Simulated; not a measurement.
# Sb4O8, a composed functional: a self-consistent calculation at fixed positions

Program: an electronic-structure code (development build), plane waves with its own PAW datasets. The cell matches entry 9005378 of the Crystallography Open Database, at 0.971 times its volume per atom.

## Input

Lengths are in Å, energies in eV and positions fractional. Keys for the starting density, mixing and convergence are left out.

```yaml
crystal:
  lattice:
    - [0.0, 4.789197, 0.0]
    - [5.972137, -2.394599, 0.0]
    - [1.343758, 0.0, -5.158765]
  atoms:
    - { symbol: Sb, position: [0.5, 0.5, 0.0] }
    - { symbol: Sb, position: [0.0, 0.5, 0.5] }
    - { symbol: Sb, position: [0.2851, 0.0, 0.75] }
    - { symbol: Sb, position: [0.7149, 0.0, 0.25] }
    - { symbol: O, position: [0.2435, 0.3836, 0.3254] }
    - { symbol: O, position: [0.8599, 0.6164, 0.1746] }
    - { symbol: O, position: [0.7565, 0.6164, 0.6746] }
    - { symbol: O, position: [0.1401, 0.3836, 0.8254] }
    - { symbol: O, position: [0.5061, 0.1878, 0.0351] }
    - { symbol: O, position: [0.3183, 0.8122, 0.4649] }
    - { symbol: O, position: [0.4939, 0.8122, 0.9649] }
    - { symbol: O, position: [0.6817, 0.1878, 0.5351] }
kpoints:
  mp_grid: { grid: [4, 3, 4], shift: [0.5, 0.0, 0.5] }
magnetization:
  spin_polarized: false
scf:
  occupations: { method: fermi_dirac }
  lower_state_search: "off"
hamiltonian:
  pseudopotentials: { kind: paw }
  xc: { exchange: r2scan, correlation: pbesol }
total_charge: -2
basis:
  ecutwfc: 500
```

## Result

- Free energy: -30563.3123 eV per cell, -2546.9427 eV per atom (its zero depends on the PAW datasets)
- Energy extrapolated to zero smearing: -30563.2446 eV per cell
- Valence electrons: 110
- k-points at the start of the run: 24
- Spin: not polarised

Electrons near each atom are the smooth valence density's integral over a sphere (radii in Å: Sb 1.40, O 0.95). The spheres may overlap, only waves up to 11 Å⁻¹ are summed, and the values aren't ionic charges.

| Atom | Electrons |
|---|---|
| Sb 1 | 14.29 |
| Sb 2 | 14.29 |
| Sb 3 | 13.42 |
| Sb 4 | 13.42 |
| O 5 | 5.92 |
| O 6 | 5.92 |
| O 7 | 5.92 |
| O 8 | 5.92 |
| O 9 | 5.92 |
| O 10 | 5.92 |
| O 11 | 5.92 |
| O 12 | 5.92 |

Long-wave Fourier components of the smooth valence density, as its integral over the cell times exp(-iG·r), in electrons:

| h k l | d, Å | Re | Im |
|---|---|---|---|
| 0 1 0 | 5.779 | -8.02 | 0.00 |
| 1 0 0 | 4.424 | -12.3 | 0.00 |
| 1 -1 0 | 4.424 | -12.3 | 0.00 |
| 1 -1 -1 | 3.531 | 7.03 | 0.00 |
| 1 0 1 | 3.531 | -7.03 | 0.00 |
| 1 0 -1 | 3.209 | -35.4 | 0.00 |
| 1 -1 1 | 3.209 | 35.4 | 0.00 |
| 1 1 0 | 3.002 | -15.9 | 0.00 |
| 1 -2 0 | 3.002 | -15.9 | 0.00 |
| 0 2 0 | 2.890 | 23.6 | 0.00 |
| 1 1 1 | 2.849 | 28.2 | 0.00 |
| 1 -2 -1 | 2.849 | -28.2 | 0.00 |
| 0 1 2 | 2.613 | -16.0 | 0.00 |
| 0 0 2 | 2.579 | 5.17 | 0.00 |

This state isn't known to be the ground state.
